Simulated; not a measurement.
# Tl2Br6, Hartree-Fock: a self-consistent calculation at fixed positions

Program: an electronic-structure code (development build), plane waves with its own PAW datasets. The cell is a known structure type with other elements put in, at an estimated volume. It was generated, and needn't be a real material.

## Input

Lengths are in Å, energies in eV and positions fractional. Keys for the starting density, mixing and convergence are left out.

```yaml
crystal:
  lattice:
    - [3.534255, 6.101109, 0.0]
    - [3.534255, -6.101109, 0.0]
    - [2.336504, 0.0, -6.134437]
  atoms:
    - { symbol: Tl, position: [0.1662, 0.8338, 0.0] }
    - { symbol: Tl, position: [0.8338, 0.1662, 0.0] }
    - { symbol: Br, position: [0.2199, 0.2199, 0.7525] }
    - { symbol: Br, position: [0.7801, 0.7801, 0.2475] }
    - { symbol: Br, position: [0.4187, 0.0635, 0.2463] }
    - { symbol: Br, position: [0.9365, 0.5813, 0.7537] }
    - { symbol: Br, position: [0.5813, 0.9365, 0.7537] }
    - { symbol: Br, position: [0.0635, 0.4187, 0.2463] }
kpoints:
  mp_grid: { grid: [2, 2, 2], shift: [0, 0, 0] }
magnetization:
  spin_polarized: false
scf:
  occupations: { method: fermi_dirac }
hamiltonian:
  pseudopotentials: { kind: paw }
  xc: hf
basis:
  ecutwfc: 420
```

## Result

The hybrid ran on the mesh above. Its free energy and density were then corrected to a 3×3×3 mesh, by adding the change that a PBE run showed between the two meshes.

- Free energy: -39089.3050 eV per cell, -4886.1631 eV per atom (its zero depends on the PAW datasets)
- Valence electrons: 68
- k-points at the start of the run: 6
- Spin: not polarised

Electrons near each atom are the smooth valence density's integral over a sphere (radii in Å: Tl 1.40, Br 1.40). The spheres may overlap, only waves up to 11 Å⁻¹ are summed, and the values aren't ionic charges.

| Atom | Electrons |
|---|---|
| Tl 1 | 10.99 |
| Tl 2 | 10.99 |
| Br 3 | 6.13 |
| Br 4 | 6.13 |
| Br 5 | 6.13 |
| Br 6 | 6.13 |
| Br 7 | 6.13 |
| Br 8 | 6.13 |

Long-wave Fourier components of the smooth valence density, as the integral over the cell of the density times exp(-iG·r), in electrons:

| h k l | d, Å | Re | Im |
|---|---|---|---|
| 0 0 1 | 6.134 | 22.0 | 0.00 |
| 1 -1 0 | 6.101 | -13.0 | 0.00 |
| 0 1 0 | 5.809 | 13.0 | 0.00 |
| 1 0 0 | 5.809 | 13.0 | 0.00 |
| 0 1 1 | 5.087 | 11.0 | 0.00 |
| 1 0 1 | 5.087 | 11.0 | 0.00 |
| 1 -1 1 | 4.326 | -9.02 | 0.00 |
| 1 -1 -1 | 4.326 | -9.02 | 0.00 |
| 0 1 -1 | 3.682 | 7.38 | 0.00 |
| 1 0 -1 | 3.682 | 7.38 | 0.00 |
| 1 1 1 | 3.469 | 16.1 | 0.00 |
| 1 -2 0 | 3.463 | -14.9 | 0.00 |
| 2 -1 0 | 3.463 | -14.9 | 0.00 |
| 1 1 0 | 3.303 | -4.65 | 0.00 |

This state isn't known to be the ground state.
